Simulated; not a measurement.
# Tl2S4Cr2, a composed functional: a self-consistent calculation at fixed positions

Program: an electronic-structure code (development build), plane waves with its own PAW datasets. The cell is strained, with displaced atoms. It was generated, and needn't be a real material.

## Input

Lengths are in Å, energies in eV and positions fractional. Keys for the starting density, mixing and convergence are left out.

```yaml
crystal:
  lattice:
    - [5.487167, 3.18195, 0.017285]
    - [-1.812301, 3.152929, -0.002732]
    - [-1.800009, 1.051554, 7.544587]
  atoms:
    - { symbol: Tl, position: [0.085226, 0.724667, 0.512241] }
    - { symbol: Tl, position: [0.585998, 0.267539, 0.49081] }
    - { symbol: S, position: [0.200834, 0.42344, 0.186933] }
    - { symbol: S, position: [0.706998, 0.939199, 0.177593] }
    - { symbol: Cr, position: [0.99342, 0.980677, 0.004085] }
    - { symbol: Cr, position: [0.496744, 0.515526, 0.003441] }
    - { symbol: S, position: [0.287493, 0.043891, 0.837164] }
    - { symbol: S, position: [0.809767, 0.603395, 0.822862] }
kpoints:
  mp_grid: { grid: [3, 5, 3], shift: [0.0, 0.0, 0.5] }
magnetization:
  spin_polarized: false
scf:
  occupations: { method: fermi_dirac, width: 0.0205 }
  lower_state_search: "off"
hamiltonian:
  pseudopotentials: { kind: paw }
  xc: { exchange: r2scan, correlation: pbe }
basis:
  ecutwfc: 500
```

## Result

- Free energy: -33303.4493 eV per cell, -4162.9312 eV per atom (its zero depends on the PAW datasets)
- Energy extrapolated to zero smearing: -33303.4415 eV per cell
- Valence electrons: 78
- k-points at the start of the run: 23
- Spin: not polarised

Electrons near each atom are the smooth valence density's integral over a sphere (radii in Å: Tl 1.40, S 1.32, Cr 1.40). The spheres may overlap, only waves up to 11 Å⁻¹ are summed, and the values aren't ionic charges.

| Atom | Electrons |
|---|---|
| Tl 1 | 11.15 |
| Tl 2 | 11.14 |
| S 3 | 5.32 |
| S 4 | 5.35 |
| Cr 5 | 13.20 |
| Cr 6 | 13.08 |
| S 7 | 5.37 |
| S 8 | 5.33 |

Long-wave Fourier components of the smooth valence density, as its integral over the cell times exp(-iG·r), in electrons:

| h k l | d, Å | Re | Im |
|---|---|---|---|
| 0 0 1 | 7.549 | 12.4 | -0.76 |
| 1 0 0 | 6.286 | 0.88 | 0.14 |
| 1 0 -1 | 5.183 | -0.43 | -1.51 |
| 1 0 1 | 4.542 | 0.69 | 1.44 |
| 0 0 2 | 3.774 | 29.1 | -0.68 |
| 0 1 0 | 3.537 | -1.47 | 3.04 |
| 0 1 1 | 3.534 | 0.52 | 2.92 |
| 1 0 -2 | 3.445 | -0.15 | 1.74 |
| 2 0 0 | 3.143 | 16.6 | -11.5 |
| 1 1 0 | 3.129 | 18.4 | 13.6 |
| 1 -1 -1 | 3.118 | 17.3 | 12.7 |
| 1 0 2 | 3.061 | -0.88 | -1.35 |
| 2 0 -1 | 3.050 | 13.3 | 13.9 |
| 1 1 1 | 3.045 | 15.4 | -12.0 |

This state isn't known to be the ground state.
